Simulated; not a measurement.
# Mn6Ge6ZrCl, PBE: a self-consistent calculation at fixed positions

Program: an electronic-structure code (development build), plane waves with its own PAW datasets. The cell is a crystal's, with a point defect. It was generated, and needn't be a real material.

## Input

Lengths are in Å, energies in eV and positions fractional. Keys for the starting density, mixing and convergence are left out.

```yaml
crystal:
  lattice:
    - [2.615635, 4.407502, -0.077448]
    - [-2.611114, 4.404892, -0.077029]
    - [-0.00066, -0.140564, 8.49962]
  atoms:
    - { symbol: Mn, position: [0.488191, 0.516627, 0.260153] }
    - { symbol: Mn, position: [0.50771, 0.038784, 0.24444] }
    - { symbol: Mn, position: [0.010023, 0.511931, 0.245051] }
    - { symbol: Mn, position: [0.005302, 0.498575, 0.723431] }
    - { symbol: Mn, position: [0.505132, 0.980675, 0.753183] }
    - { symbol: Mn, position: [0.470491, 0.466583, 0.729641] }
    - { symbol: Ge, position: [0.30614, 0.338564, 0.49938] }
    - { symbol: Ge, position: [0.652929, 0.646506, 0.502954] }
    - { symbol: Zr, position: [0.988841, 0.021438, 0.489444] }
    - { symbol: Ge, position: [0.989124, 0.997592, 0.166528] }
    - { symbol: Ge, position: [0.992546, 0.002358, 0.84103] }
    - { symbol: Ge, position: [0.329237, 0.356584, 0.995529] }
    - { symbol: Ge, position: [0.697154, 0.660929, 0.98564] }
    - { symbol: Cl, position: [0.795287, 0.280359, 0.996921] }
kpoints:
  mp_grid: { grid: [4, 4, 2], shift: [0.5, 0.5, 0.5] }
magnetization:
  spin_polarized: false
scf:
  occupations: { method: cold, width: 0.1104 }
  lower_state_search: "off"
hamiltonian:
  pseudopotentials: { kind: paw }
  xc: pbe
basis:
  ecutwfc: 420
```

## Result

- Free energy: -54413.0601 eV per cell, -3886.6472 eV per atom (its zero depends on the PAW datasets)
- Energy extrapolated to zero smearing: -54413.0476 eV per cell
- Valence electrons: 193
- k-points at the start of the run: 16
- Spin: not polarised

Electrons near each atom are the smooth valence density's integral over a sphere (radii in Å: Mn 1.40, Ge 1.40, Zr 1.40, Cl 1.28). The spheres may overlap, only waves up to 11 Å⁻¹ are summed, and the values aren't ionic charges.

| Atom | Electrons |
|---|---|
| Mn 1 | 14.82 |
| Mn 2 | 14.74 |
| Mn 3 | 14.80 |
| Mn 4 | 14.88 |
| Mn 5 | 14.77 |
| Mn 6 | 14.95 |
| Ge 7 | 13.40 |
| Ge 8 | 13.26 |
| Zr 9 | 9.95 |
| Ge 10 | 13.70 |
| Ge 11 | 13.86 |
| Ge 12 | 13.29 |
| Ge 13 | 14.10 |
| Cl 14 | 7.88 |

Long-wave Fourier components of the smooth valence density, as its integral over the cell times exp(-iG·r), in electrons:

| h k l | d, Å | Re | Im |
|---|---|---|---|
| 0 0 1 | 8.496 | 5.35 | 0.57 |
| 1 0 0 | 4.497 | -11.9 | 2.64 |
| 0 1 0 | 4.493 | -21.2 | -7.95 |
| 1 1 0 | 4.404 | -12.0 | 7.27 |
| 0 0 2 | 4.248 | -25.2 | -2.65 |
| 1 0 -1 | 4.004 | 5.92 | 8.20 |
| 0 1 -1 | 4.000 | 7.55 | -0.99 |
| 1 1 -1 | 3.966 | 3.39 | 4.93 |
| 1 0 1 | 3.946 | 6.82 | 5.65 |
| 0 1 1 | 3.944 | 7.36 | -2.88 |
| 1 1 1 | 3.857 | 7.72 | -0.86 |
| 1 0 -2 | 3.115 | 3.84 | 7.46 |
| 0 1 -2 | 3.114 | -4.56 | -8.01 |
| 1 1 -2 | 3.111 | -0.01 | -13.7 |

This state isn't known to be the ground state.
